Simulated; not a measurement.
# Cu2F2, PBE with spin-orbit coupling: a self-consistent calculation at fixed positions

Program: an electronic-structure code (development build), plane waves with its own PAW datasets. The cell is strained, with displaced atoms. It was generated, and needn't be a real material.

## Input

Lengths are in Å, energies in eV and positions fractional. Keys for the starting density, mixing and convergence are left out.

```yaml
crystal:
  lattice:
    - [-2.214242, -0.070752, 2.232622]
    - [2.131909, 0.051637, 2.150289]
    - [0.122388, 4.322667, -0.019115]
  atoms:
    - { symbol: Cu, position: [0.05232, 0.98747, 0.991177], spin: 1, spin_axis: [0.0283, 0.99959, -0.00442] }
    - { symbol: Cu, position: [0.439733, 0.442416, 0.528218], spin: 1, spin_axis: [0.0283, 0.99959, -0.00442] }
    - { symbol: F, position: [0.029247, 0.456529, 0.252946] }
    - { symbol: F, position: [0.491676, 0.996, 0.743102] }
kpoints:
  mp_grid: { grid: [6, 6, 4], shift: [0.0, 0.5, 0.5] }
magnetization:
  noncollinear: true
  spin_orbit: true
scf:
  occupations: { method: fermi_dirac }
hamiltonian:
  pseudopotentials: { kind: paw_fr }
  xc: pbe
basis:
  ecutwfc: 420
```

## Result

- Free energy: -14862.3284 eV per cell, -3715.5821 eV per atom (its zero depends on the PAW datasets)
- Energy extrapolated to zero smearing: -14862.3100 eV per cell
- Valence electrons: 52
- k-points at the start of the run: 144
- Spin: spinor wavefunctions, with every site's spin moment under 0.01 μB

Electrons near each atom are the smooth valence density's integral over a sphere (radii in Å: Cu 1.40, F 0.96). The spheres may overlap, only waves up to 11 Å⁻¹ are summed, and the values aren't ionic charges.

| Atom | Electrons |
|---|---|
| Cu 1 | 19.50 |
| Cu 2 | 20.46 |
| F 3 | 6.87 |
| F 4 | 7.00 |

Long-wave Fourier components of the smooth valence density, as its integral over the cell times exp(-iG·r), in electrons:

| h k l | d, Å | Re | Im |
|---|---|---|---|
| 0 0 1 | 4.317 | -0.13 | 3.82 |
| 1 0 0 | 3.142 | 0.23 | -11.6 |
| 0 1 0 | 3.027 | 1.07 | -5.38 |
| 1 0 -1 | 2.598 | 25.0 | 11.9 |
| 0 1 1 | 2.519 | 24.9 | 13.8 |
| 1 0 1 | 2.487 | 25.3 | -10.4 |
| 0 1 -1 | 2.439 | 25.8 | -2.18 |
| 1 1 0 | 2.190 | 12.2 | 4.50 |
| 1 -1 0 | 2.169 | 15.2 | -2.85 |
| 0 0 2 | 2.159 | 14.9 | -3.09 |
| 1 -1 -1 | 1.984 | -2.51 | -6.93 |
| 1 1 -1 | 1.959 | 4.25 | -12.4 |
| 1 1 1 | 1.948 | 1.74 | -8.17 |
| 1 -1 1 | 1.896 | 1.38 | -2.44 |

This state isn't known to be the ground state.
